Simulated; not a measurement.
# AgZn, HSE06 with spin-orbit coupling: a self-consistent calculation at fixed positions

Program: an electronic-structure code (development build), plane waves with its own PAW datasets. The cell is a known structure type with other elements put in, then strained and with its atoms displaced. It was generated, and needn't be a real material.

## Input

Lengths are in Å, energies in eV and positions fractional. Keys for the starting density, mixing and convergence are left out.

```yaml
crystal:
  lattice:
    - [-0.031894, 2.428716, 2.385135]
    - [2.476339, -0.012947, 2.366188]
    - [2.454962, 2.388393, 0.00843]
  atoms:
    - { symbol: Ag, position: [0.990427, 0.023703, 0.982947] }
    - { symbol: Zn, position: [0.472595, 0.471631, 0.537443] }
kpoints:
  mp_grid: { grid: [4, 4, 4], shift: [0, 0, 0] }
magnetization:
  noncollinear: true
  spin_orbit: true
scf:
  occupations: { method: fermi_dirac, width: 0.0126 }
hamiltonian:
  pseudopotentials: { kind: paw_fr }
  xc: hse06
basis:
  ecutwfc: 420
```

## Result

The hybrid ran on the mesh above. Its free energy and density were then corrected to a 6×6×6 mesh, by adding the change that a PBE run showed between the two meshes.

- Free energy: -10909.6799 eV per cell, -5454.8399 eV per atom (its zero depends on the PAW datasets)
- Valence electrons: 31
- k-points at the start of the run: 36
- Spin: spinor wavefunctions, with every site's spin moment under 0.01 μB

Electrons near each atom are the smooth valence density's integral over a sphere (radii in Å: Ag 1.40, Zn 1.40). The spheres may overlap, only waves up to 11 Å⁻¹ are summed, and the values aren't ionic charges.

| Atom | Electrons |
|---|---|
| Ag 1 | 18.55 |
| Zn 2 | 11.87 |

Long-wave Fourier components of the smooth valence density, as its integral over the cell times exp(-iG·r), in electrons:

| h k l | d, Å | Re | Im |
|---|---|---|---|
| 1 0 0 | 2.831 | 4.00 | -0.69 |
| 0 1 0 | 2.801 | 3.84 | -3.24 |
| 1 1 1 | 2.783 | 3.87 | -0.72 |
| 0 0 1 | 2.769 | 3.95 | 3.18 |
| 0 1 1 | 2.481 | 18.2 | -0.88 |
| 1 0 1 | 2.414 | 17.6 | 1.27 |
| 1 1 0 | 2.371 | 17.0 | 1.57 |
| 1 -1 0 | 1.750 | 12.4 | 1.38 |
| 1 0 -1 | 1.718 | 11.7 | 1.91 |
| 1 1 2 | 1.712 | 12.0 | 0.15 |
| 1 2 1 | 1.711 | 11.8 | 0.76 |
| 2 1 1 | 1.702 | 11.8 | 2.08 |
| 0 1 -1 | 1.682 | 11.2 | 0.60 |
| 1 -1 -1 | 1.498 | 0.25 | -0.60 |

This state isn't known to be the ground state.
